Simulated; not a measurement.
# NbCrF6, r2SCAN: a self-consistent calculation at fixed positions

Program: an electronic-structure code (development build), plane waves with its own PAW datasets. The cell is strained, with displaced atoms. It was generated, and needn't be a real material.

## Input

Lengths are in Å, energies in eV and positions fractional. Keys for the starting density, mixing and convergence are left out.

```yaml
crystal:
  lattice:
    - [0.00656, 5.642491, -0.002286]
    - [5.63996, 0.00656, -0.001489]
    - [2.824396, 2.826269, -4.305841]
  atoms:
    - { symbol: Nb, position: [0.994269, 0.996082, 0.01935] }
    - { symbol: Cr, position: [0.492897, 0.485688, 0.015915] }
    - { symbol: F, position: [0.226547, 0.214914, 0.005508] }
    - { symbol: F, position: [0.23211, 0.726429, 0.026915] }
    - { symbol: F, position: [0.750001, 0.76153, 0.015825] }
    - { symbol: F, position: [0.764387, 0.251791, 0.997422] }
    - { symbol: F, position: [0.219148, 0.234592, 0.56582] }
    - { symbol: F, position: [0.800309, 0.826251, 0.40754] }
kpoints:
  mp_grid: { grid: [4, 4, 4], shift: [0.0, 0.0, 0.0] }
magnetization:
  spin_polarized: true
scf:
  occupations: { method: fermi_dirac }
hamiltonian:
  pseudopotentials: { kind: paw }
  xc: r2scan
basis:
  ecutwfc: 500
```

## Result

- Free energy: -12809.6383 eV per cell, -1601.2048 eV per atom (its zero depends on the PAW datasets)
- Energy extrapolated to zero smearing: -12809.5866 eV per cell
- Valence electrons: 69
- k-points at the start of the run: 36
- Spin: collinear
- Total spin moment of the cell: about -3.5 μB

Electrons near each atom are the smooth valence density's integral over a sphere (radii in Å: Nb 1.40, Cr 1.40, F 0.96). The spheres may overlap, only waves up to 11 Å⁻¹ are summed, and the values aren't ionic charges. The spin moments are the program's own, from other spheres that don't overlap.

| Atom | Electrons | Spin moment, μB |
|---|---|---|
| Nb 1 | 13.22 | 0.23 |
| Cr 2 | 13.05 | -3.28 |
| F 3 | 6.91 | 0.03 |
| F 4 | 6.79 | 0.00 |
| F 5 | 6.80 | 0.02 |
| F 6 | 6.82 | 0.01 |
| F 7 | 6.77 | -0.02 |
| F 8 | 6.93 | -0.02 |

Long-wave Fourier components of the smooth valence density, as its integral over the cell times exp(-iG·r), in electrons:

| h k l | d, Å | Re | Im |
|---|---|---|---|
| 1 0 1 | 4.721 | 2.39 | 0.05 |
| 0 1 1 | 4.719 | 2.93 | -0.90 |
| 1 0 0 | 4.717 | 3.33 | -0.34 |
| 0 1 0 | 4.716 | 2.29 | -1.45 |
| 0 0 1 | 4.304 | 33.9 | -4.87 |
| 1 1 1 | 3.994 | 31.7 | -3.13 |
| 1 -1 0 | 3.984 | 31.3 | 1.92 |
| 1 1 2 | 2.929 | 6.31 | -1.88 |
| 1 1 0 | 2.926 | 6.78 | 3.23 |
| 1 -1 1 | 2.924 | 6.51 | -3.30 |
| 1 -1 -1 | 2.924 | 5.95 | 1.42 |
| 2 0 1 | 2.821 | 4.90 | -1.08 |
| 0 2 1 | 2.820 | 4.72 | -4.30 |
| 1 0 2 | 2.558 | -8.98 | -0.62 |

This state isn't known to be the ground state.
